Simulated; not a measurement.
# Br2Yb2O2, PBE: a self-consistent calculation at fixed positions

Program: an electronic-structure code (development build), plane waves with its own PAW datasets. The cell is strained, with displaced atoms. It was generated, and needn't be a real material.

## Input

Lengths are in Å, energies in eV and positions fractional. Keys for the starting density, mixing and convergence are left out.

```yaml
crystal:
  lattice:
    - [3.794589, 0.11599, 0.022472]
    - [0.11599, 3.752371, 0.110878]
    - [0.049335, 0.243424, 8.338387]
  atoms:
    - { symbol: Br, position: [0.005512, 0.530283, 0.681203] }
    - { symbol: Br, position: [0.475206, 0.070443, 0.348082] }
    - { symbol: Yb, position: [0.009627, 0.490053, 0.137412] }
    - { symbol: Yb, position: [0.532453, 0.987528, 0.867122] }
    - { symbol: O, position: [0.964566, 0.978516, 0.010259] }
    - { symbol: O, position: [0.487112, 0.491948, 0.982683] }
kpoints:
  mp_grid: { grid: [5, 5, 2], shift: [0.0, 0.5, 0.5] }
magnetization:
  spin_polarized: false
scf:
  occupations: { method: fermi_dirac, width: 0.128 }
  lower_state_search: "off"
hamiltonian:
  pseudopotentials: { kind: paw }
  xc: pbe
basis:
  ecutwfc: 420
```

## Result

- Free energy: -34300.1267 eV per cell, -5716.6878 eV per atom (its zero depends on the PAW datasets)
- Energy extrapolated to zero smearing: -34299.7873 eV per cell
- Valence electrons: 74
- k-points at the start of the run: 25
- Spin: not polarised

Electrons near each atom are the smooth valence density's integral over a sphere (radii in Å: Br 1.40, Yb 1.40, O 0.95). The spheres may overlap, only waves up to 11 Å⁻¹ are summed, and the values aren't ionic charges.

| Atom | Electrons |
|---|---|
| Br 1 | 6.11 |
| Br 2 | 6.09 |
| Yb 3 | 22.18 |
| Yb 4 | 22.33 |
| O 5 | 5.78 |
| O 6 | 5.76 |

Long-wave Fourier components of the smooth valence density, as the integral over the cell of the density times exp(-iG·r), in electrons:

| h k l | d, Å | Re | Im |
|---|---|---|---|
| 0 0 1 | 8.327 | 35.0 | 0.42 |
| 0 0 2 | 4.164 | 1.22 | 1.44 |
| 1 0 0 | 3.789 | 0.29 | 2.56 |
| 0 1 0 | 3.742 | -0.39 | -0.28 |
| 0 1 1 | 3.490 | -3.84 | 20.9 |
| 1 0 1 | 3.461 | -3.40 | -18.0 |
| 1 0 -1 | 3.437 | 4.00 | 23.5 |
| 0 1 -1 | 3.342 | 3.59 | -18.2 |
| 0 1 2 | 2.868 | 1.15 | 34.7 |
| 1 0 2 | 2.815 | -5.33 | -36.0 |
| 1 0 -2 | 2.790 | 1.86 | 37.0 |
| 0 0 3 | 2.776 | -12.9 | 0.33 |
| 1 1 0 | 2.748 | -27.2 | 5.18 |
| 0 1 -2 | 2.706 | 2.42 | -32.1 |

This state isn't known to be the ground state.
